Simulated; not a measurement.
# Rb2F8Au2, a composed functional: a self-consistent calculation at fixed positions

Program: an electronic-structure code (development build), plane waves with its own PAW datasets. The cell is disordered. It was generated, and needn't be a real material.

## Input

Lengths are in Å, energies in eV and positions fractional. Keys for the starting density, mixing and convergence are left out.

```yaml
crystal:
  lattice:
    - [4.866256, 0.284787, -0.618668]
    - [-0.212016, 7.013999, 0.183608]
    - [-0.252205, -1.201769, 6.730066]
  atoms:
    - { symbol: Rb, position: [0.659956, 0.965742, 0.969521] }
    - { symbol: Rb, position: [0.060499, 0.205979, 0.5889] }
    - { symbol: F, position: [0.002411, 0.318486, 0.019616] }
    - { symbol: F, position: [0.703749, 0.543446, 0.708845] }
    - { symbol: F, position: [0.806098, 0.625077, 0.325007] }
    - { symbol: F, position: [0.026883, 0.833946, 0.313528] }
    - { symbol: F, position: [0.667739, 0.78632, 0.543219] }
    - { symbol: F, position: [0.396123, 0.882565, 0.308556] }
    - { symbol: F, position: [0.518548, 0.530424, 0.925602] }
    - { symbol: F, position: [0.163202, 0.714567, 0.975362] }
    - { symbol: Au, position: [0.148655, 0.704308, 0.620819] }
    - { symbol: Au, position: [0.328273, 0.532464, 0.243616] }
kpoints:
  mp_grid: { grid: [4, 3, 3], shift: [0.5, 0.0, 0.0] }
magnetization:
  spin_polarized: false
scf:
  occupations: { method: fermi_dirac }
  lower_state_search: "off"
hamiltonian:
  pseudopotentials: { kind: paw }
  xc:
    exchange: { pbe: { weight: 1.0, kappa: 0.558, mu: 0.1878 } }
    correlation: lda
basis:
  ecutwfc: 420
```

## Result

- Free energy: -39433.0787 eV per cell, -3286.0899 eV per atom (its zero depends on the PAW datasets)
- Energy extrapolated to zero smearing: -39432.9107 eV per cell
- Valence electrons: 112
- k-points at the start of the run: 18
- Spin: not polarised

Electrons near each atom are the smooth valence density's integral over a sphere (radii in Å: Rb 1.40, F 0.96, Au 1.40). The spheres may overlap, only waves up to 11 Å⁻¹ are summed, and the values aren't ionic charges.

| Atom | Electrons |
|---|---|
| Rb 1 | 7.44 |
| Rb 2 | 7.42 |
| F 3 | 6.57 |
| F 4 | 6.49 |
| F 5 | 6.55 |
| F 6 | 6.53 |
| F 7 | 6.55 |
| F 8 | 6.52 |
| F 9 | 6.47 |
| F 10 | 6.58 |
| Au 11 | 17.44 |
| Au 12 | 17.36 |

Long-wave Fourier components of the smooth valence density, as its integral over the cell times exp(-iG·r), in electrons:

| h k l | d, Å | Re | Im |
|---|---|---|---|
| 0 1 0 | 6.942 | -24.6 | 39.5 |
| 0 0 1 | 6.668 | -7.30 | -6.84 |
| 0 1 -1 | 5.205 | -6.54 | -17.8 |
| 1 0 0 | 4.842 | 6.31 | -15.0 |
| 0 1 1 | 4.491 | -0.08 | -12.5 |
| 1 0 -1 | 4.276 | 2.24 | -4.23 |
| 1 -1 0 | 3.972 | -3.72 | 10.8 |
| 1 1 0 | 3.970 | 12.1 | 5.51 |
| 1 1 -1 | 3.803 | -2.55 | 2.00 |
| 1 0 1 | 3.637 | -17.1 | 7.36 |
| 1 -1 -1 | 3.498 | -10.4 | 14.0 |
| 0 2 0 | 3.471 | -4.82 | -8.15 |
| 0 0 2 | 3.334 | -2.43 | -4.57 |
| 1 -1 1 | 3.334 | 4.97 | 7.06 |

This state isn't known to be the ground state.
